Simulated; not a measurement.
# Si3Se4Pt2Mg2, PBE: a self-consistent calculation at fixed positions

Program: an electronic-structure code (development build), plane waves with its own PAW datasets. The system is an isolated atom, molecule or cluster in a periodic box.

## Input

Lengths are in Å, energies in eV and positions fractional. Keys for the starting density, mixing and convergence are left out.

```yaml
crystal:
  lattice:
    - [14.727434, 0.0, 0.0]
    - [0.0, 13.72773, 0.0]
    - [0.0, 0.0, 14.123302]
  atoms:
    - { symbol: Si, position: [0.275255262, 0.565723838, 0.287029454] }
    - { symbol: Se, position: [0.349541944, 0.42840548, 0.329146923] }
    - { symbol: Si, position: [0.468109113, 0.449051107, 0.712970546] }
    - { symbol: Si, position: [0.724744738, 0.59762724, 0.429145766] }
    - { symbol: Pt, position: [0.473656464, 0.448191366, 0.428689712] }
    - { symbol: Pt, position: [0.502306628, 0.693738105, 0.292809306] }
    - { symbol: Mg, position: [0.670868068, 0.332159089, 0.566836709] }
    - { symbol: Mg, position: [0.510289902, 0.704699648, 0.566892605] }
    - { symbol: Se, position: [0.429048996, 0.545367609, 0.572616856] }
    - { symbol: Se, position: [0.543831223, 0.295300352, 0.465146971] }
    - { symbol: Se, position: [0.593789864, 0.564961602, 0.340419814] }
kpoints:
  mp_grid: { grid: [1, 1, 1], shift: [0.0, 0.0, 0.0] }
magnetization:
  spin_polarized: false
scf:
  occupations: { method: fermi_dirac, width: 0.0401 }
  lower_state_search: "off"
hamiltonian:
  pseudopotentials: { kind: paw }
  xc: pbe
basis:
  ecutwfc: 420
```

## Result

- Free energy: -52665.5447 eV per cell, -4787.7768 eV per atom (its zero depends on the PAW datasets)
- Energy extrapolated to zero smearing: -52665.4885 eV per cell
- Valence electrons: 132
- k-points at the start of the run: 1
- Spin: not polarised

Electrons near each atom are the smooth valence density's integral over a sphere (radii in Å: Si 1.40, Se 1.40, Pt 1.40, Mg 1.40). The spheres may overlap, only waves up to 11 Å⁻¹ are summed, and the values aren't ionic charges.

| Atom | Electrons |
|---|---|
| Si 1 | 2.85 |
| Se 2 | 15.14 |
| Si 3 | 2.70 |
| Si 4 | 2.82 |
| Pt 5 | 17.03 |
| Pt 6 | 16.77 |
| Mg 7 | 8.77 |
| Mg 8 | 8.72 |
| Se 9 | 15.01 |
| Se 10 | 15.02 |
| Se 11 | 15.10 |

Long-wave Fourier components of the smooth valence density, as its integral over the cell times exp(-iG·r), in electrons:

| h k l | d, Å | Re | Im |
|---|---|---|---|
| 1 0 0 | 14.727 | -106 | -0.78 |
| 0 0 1 | 14.123 | -88.7 | -42.0 |
| 0 1 0 | 13.728 | -88.1 | 2.87 |
| 1 0 1 | 10.194 | 66.6 | 27.0 |
| 1 0 -1 | 10.194 | 77.8 | -36.1 |
| 1 1 0 | 10.042 | 70.0 | 1.94 |
| 1 -1 0 | 10.042 | 66.8 | 13.8 |
| 0 1 1 | 9.844 | 68.8 | 37.9 |
| 0 1 -1 | 9.844 | 48.4 | -20.8 |
| 1 1 1 | 8.184 | -55.7 | -17.9 |
| 1 1 -1 | 8.184 | -47.4 | 1.98 |
| 1 -1 1 | 8.184 | -29.8 | -27.1 |
| 1 -1 -1 | 8.184 | -54.5 | 32.8 |
| 2 0 0 | 7.364 | 56.1 | 1.33 |

This state isn't known to be the ground state.
